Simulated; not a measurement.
# Fe2Be2O8, PBE: a self-consistent calculation at fixed positions

Program: an electronic-structure code (development build), plane waves with its own PAW datasets. The cell is a known structure type with other elements put in, then strained and with its atoms displaced. It was generated, and needn't be a real material.

## Input

Lengths are in Å, energies in eV and positions fractional. Keys for the starting density, mixing and convergence are left out.

```yaml
crystal:
  lattice:
    - [4.908341, -0.067885, 0.014142]
    - [-0.076248, 5.446859, -0.005567]
    - [0.008358, -0.004538, 4.308503]
  atoms:
    - { symbol: Fe, position: [0.251428, 0.66949, 0.507635], spin: 4.0 }
    - { symbol: Fe, position: [0.749158, 0.326342, 0.486845], spin: 4.0 }
    - { symbol: Be, position: [0.249841, 0.17117, 0.994371] }
    - { symbol: Be, position: [0.756097, 0.817247, 0.002181] }
    - { symbol: O, position: [0.929158, 0.129679, 0.753964] }
    - { symbol: O, position: [0.604484, 0.121778, 0.217354] }
    - { symbol: O, position: [0.071562, 0.871268, 0.223396] }
    - { symbol: O, position: [0.428627, 0.893085, 0.774418] }
    - { symbol: O, position: [0.428338, 0.390358, 0.765342] }
    - { symbol: O, position: [0.075516, 0.386048, 0.263712] }
    - { symbol: O, position: [0.587037, 0.624925, 0.257488] }
    - { symbol: O, position: [0.931353, 0.636298, 0.751926] }
kpoints:
  mp_grid: { grid: [4, 4, 4], shift: [0.5, 0.5, 0.0] }
magnetization:
  spin_polarized: true
scf:
  occupations: { method: fermi_dirac }
hamiltonian:
  pseudopotentials: { kind: paw }
  xc: pbe
basis:
  ecutwfc: 420
```

## Result

- Free energy: -13678.5469 eV per cell, -1139.8789 eV per atom (its zero depends on the PAW datasets)
- Energy extrapolated to zero smearing: -13678.4601 eV per cell
- Valence electrons: 84
- k-points at the start of the run: 32
- Spin: collinear
- Total spin moment of the cell: about 4.0 μB

Electrons near each atom are the smooth valence density's integral over a sphere (radii in Å: Fe 1.40, Be 1.31, O 0.95). The spheres may overlap, only waves up to 11 Å⁻¹ are summed, and the values aren't ionic charges. The spin moments are the program's own, from other spheres that don't overlap.

| Atom | Electrons | Spin moment, μB |
|---|---|---|
| Fe 1 | 16.36 | 2.01 |
| Fe 2 | 16.68 | 1.82 |
| Be 3 | 2.39 | 0.01 |
| Be 4 | 2.91 | 0.01 |
| O 5 | 5.51 | 0.00 |
| O 6 | 5.54 | 0.16 |
| O 7 | 5.50 | -0.17 |
| O 8 | 5.51 | 0.09 |
| O 9 | 5.52 | -0.17 |
| O 10 | 5.55 | 0.01 |
| O 11 | 5.54 | -0.18 |
| O 12 | 5.55 | -0.03 |

Long-wave Fourier components of the smooth valence density, as its integral over the cell times exp(-iG·r), in electrons:

| h k l | d, Å | Re | Im |
|---|---|---|---|
| 0 1 0 | 5.445 | -12.2 | 0.42 |
| 1 0 0 | 4.907 | 0.69 | 1.19 |
| 0 0 1 | 4.309 | -21.5 | -0.28 |
| 1 -1 0 | 3.697 | -20.6 | 0.66 |
| 1 1 0 | 3.596 | 20.6 | 1.13 |
| 0 1 -1 | 3.382 | 14.5 | -0.40 |
| 0 1 1 | 3.376 | 12.5 | 1.01 |
| 1 0 1 | 3.245 | 1.81 | -0.66 |
| 1 0 -1 | 3.230 | -3.62 | 0.49 |
| 1 -1 1 | 2.812 | 18.5 | -0.63 |
| 1 -1 -1 | 2.799 | 18.5 | -2.14 |
| 1 1 1 | 2.764 | -19.1 | 0.36 |
| 1 1 -1 | 2.758 | -18.1 | 1.40 |
| 0 2 0 | 2.723 | -10.7 | -0.48 |

This state isn't known to be the ground state.
